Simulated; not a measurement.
# Pb2Ni2Co2, a composed functional: a self-consistent calculation at fixed positions

Program: an electronic-structure code (development build), plane waves with its own PAW datasets. The cell is a known structure type with other elements put in, then strained and with its atoms displaced. It was generated, and needn't be a real material.

## Input

Lengths are in Å, energies in eV and positions fractional. Keys for the starting density, mixing and convergence are left out.

```yaml
crystal:
  lattice:
    - [2.173831, 3.742904, -0.036366]
    - [-2.17066, 3.741074, -0.04272]
    - [0.008032, -0.057718, 5.43845]
  atoms:
    - { symbol: Pb, position: [0.325646, 0.305752, 0.257625] }
    - { symbol: Pb, position: [0.680906, 0.678389, 0.692746] }
    - { symbol: Ni, position: [0.303517, 0.357248, 0.729656] }
    - { symbol: Ni, position: [0.643797, 0.622587, 0.254683] }
    - { symbol: Co, position: [0.054732, 0.957265, 0.007223] }
    - { symbol: Co, position: [0.033332, 0.982789, 0.484099] }
kpoints:
  mp_grid: { grid: [3, 3, 2], shift: [0, 0, 0] }
magnetization:
  spin_polarized: false
scf:
  occupations: { method: fermi_dirac }
hamiltonian:
  pseudopotentials: { kind: paw }
  xc: { exchange: pbe, correlation: pbe, exx: { coeff: 0.166 } }
basis:
  ecutwfc: 420
```

## Result

The hybrid ran on the mesh above. Its free energy and density were then corrected to a 5×5×4 mesh, by adding the change that a PBE run showed between the two meshes.

- Free energy: -45735.9120 eV per cell, -7622.6520 eV per atom (its zero depends on the PAW datasets)
- Valence electrons: 98
- k-points at the start of the run: 10
- Spin: not polarised

Electrons near each atom are the smooth valence density's integral over a sphere (radii in Å: Pb 1.40, Ni 1.38, Co 1.39). The spheres may overlap, only waves up to 11 Å⁻¹ are summed, and the values aren't ionic charges.

| Atom | Electrons |
|---|---|
| Pb 1 | 12.37 |
| Pb 2 | 12.38 |
| Ni 3 | 17.93 |
| Ni 4 | 18.06 |
| Co 5 | 16.48 |
| Co 6 | 16.74 |

Long-wave Fourier components of the smooth valence density, as its integral over the cell times exp(-iG·r), in electrons:

| h k l | d, Å | Re | Im |
|---|---|---|---|
| 0 0 1 | 5.438 | -7.03 | -3.07 |
| 1 0 0 | 3.759 | 4.55 | -9.87 |
| 0 1 0 | 3.756 | 0.10 | 3.59 |
| 1 1 0 | 3.741 | 6.33 | -5.06 |
| 1 1 -1 | 3.113 | 17.4 | 8.25 |
| 0 1 -1 | 3.109 | -4.58 | 2.00 |
| 1 0 -1 | 3.104 | -8.29 | -5.24 |
| 1 0 1 | 3.080 | 11.8 | 0.30 |
| 0 1 1 | 3.071 | 9.35 | 0.05 |
| 1 1 1 | 3.052 | -11.4 | -6.06 |
| 0 0 2 | 2.719 | -13.7 | -5.02 |
| 1 1 -2 | 2.222 | 33.1 | -5.01 |
| 0 1 -2 | 2.216 | 37.9 | 2.14 |
| 1 0 -2 | 2.211 | 34.0 | -5.96 |

This state isn't known to be the ground state.
